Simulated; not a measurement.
# Pt6Eu2P2, r2SCAN: a self-consistent calculation at fixed positions

Program: an electronic-structure code (development build), plane waves with its own PAW datasets. The cell is disordered. It was generated, and needn't be a real material.

## Input

Lengths are in Å, energies in eV and positions fractional. Keys for the starting density, mixing and convergence are left out.

```yaml
crystal:
  lattice:
    - [5.829521, 0.018396, -0.905134]
    - [-0.200162, 4.939804, 0.350261]
    - [0.122651, 0.148425, 6.481752]
  atoms:
    - { symbol: Pt, position: [0.962468, 0.803604, 0.783811] }
    - { symbol: Pt, position: [0.778707, 0.998834, 0.071663] }
    - { symbol: Pt, position: [0.565866, 0.04173, 0.385771] }
    - { symbol: Pt, position: [0.29834, 0.971946, 0.039998] }
    - { symbol: Pt, position: [0.135273, 0.459338, 0.074907] }
    - { symbol: Pt, position: [0.15389, 0.017007, 0.471954] }
    - { symbol: Eu, position: [0.486634, 0.495908, 0.794151] }
    - { symbol: Eu, position: [0.845554, 0.544736, 0.393371] }
    - { symbol: P, position: [0.379534, 0.605542, 0.368734] }
    - { symbol: P, position: [0.906226, 0.276713, 0.786483] }
kpoints:
  mp_grid: { grid: [3, 4, 3], shift: [0.5, 0.0, 0.0] }
magnetization:
  spin_polarized: false
scf:
  occupations: { method: cold, width: 0.0144 }
hamiltonian:
  pseudopotentials: { kind: paw }
  xc: r2scan
basis:
  ecutwfc: 500
```

## Result

- Free energy: -94289.5106 eV per cell, -9428.9511 eV per atom (its zero depends on the PAW datasets)
- Energy extrapolated to zero smearing: -94289.5105 eV per cell
- Valence electrons: 152
- k-points at the start of the run: 19
- Spin: not polarised

Electrons near each atom are the smooth valence density's integral over a sphere (radii in Å: Pt 1.40, Eu 1.40, P 1.39). The spheres may overlap, only waves up to 11 Å⁻¹ are summed, and the values aren't ionic charges.

| Atom | Electrons |
|---|---|
| Pt 1 | 17.34 |
| Pt 2 | 17.14 |
| Pt 3 | 17.18 |
| Pt 4 | 17.10 |
| Pt 5 | 17.29 |
| Pt 6 | 16.99 |
| Eu 7 | 14.70 |
| Eu 8 | 14.86 |
| P 9 | 4.83 |
| P 10 | 4.98 |

Long-wave Fourier components of the smooth valence density, as its integral over the cell times exp(-iG·r), in electrons:

| h k l | d, Å | Re | Im |
|---|---|---|---|
| 0 0 1 | 6.401 | 10.4 | -9.98 |
| 1 0 0 | 5.842 | 12.5 | -4.16 |
| 0 1 0 | 4.932 | 19.8 | 9.60 |
| 1 0 -1 | 4.627 | 3.88 | -12.9 |
| 0 1 1 | 4.083 | -11.1 | -11.5 |
| 1 0 1 | 4.059 | 4.70 | -4.74 |
| 1 -1 0 | 3.837 | -0.32 | -11.8 |
| 0 1 -1 | 3.752 | 7.88 | 14.1 |
| 1 1 0 | 3.704 | -6.61 | 8.61 |
| 1 -1 -1 | 3.539 | -11.2 | -3.86 |
| 1 1 -1 | 3.231 | 7.31 | -7.03 |
| 0 0 2 | 3.201 | 17.8 | 14.2 |
| 1 1 1 | 3.182 | -5.21 | 40.3 |
| 1 -1 1 | 3.088 | 8.76 | 45.1 |

This state isn't known to be the ground state.
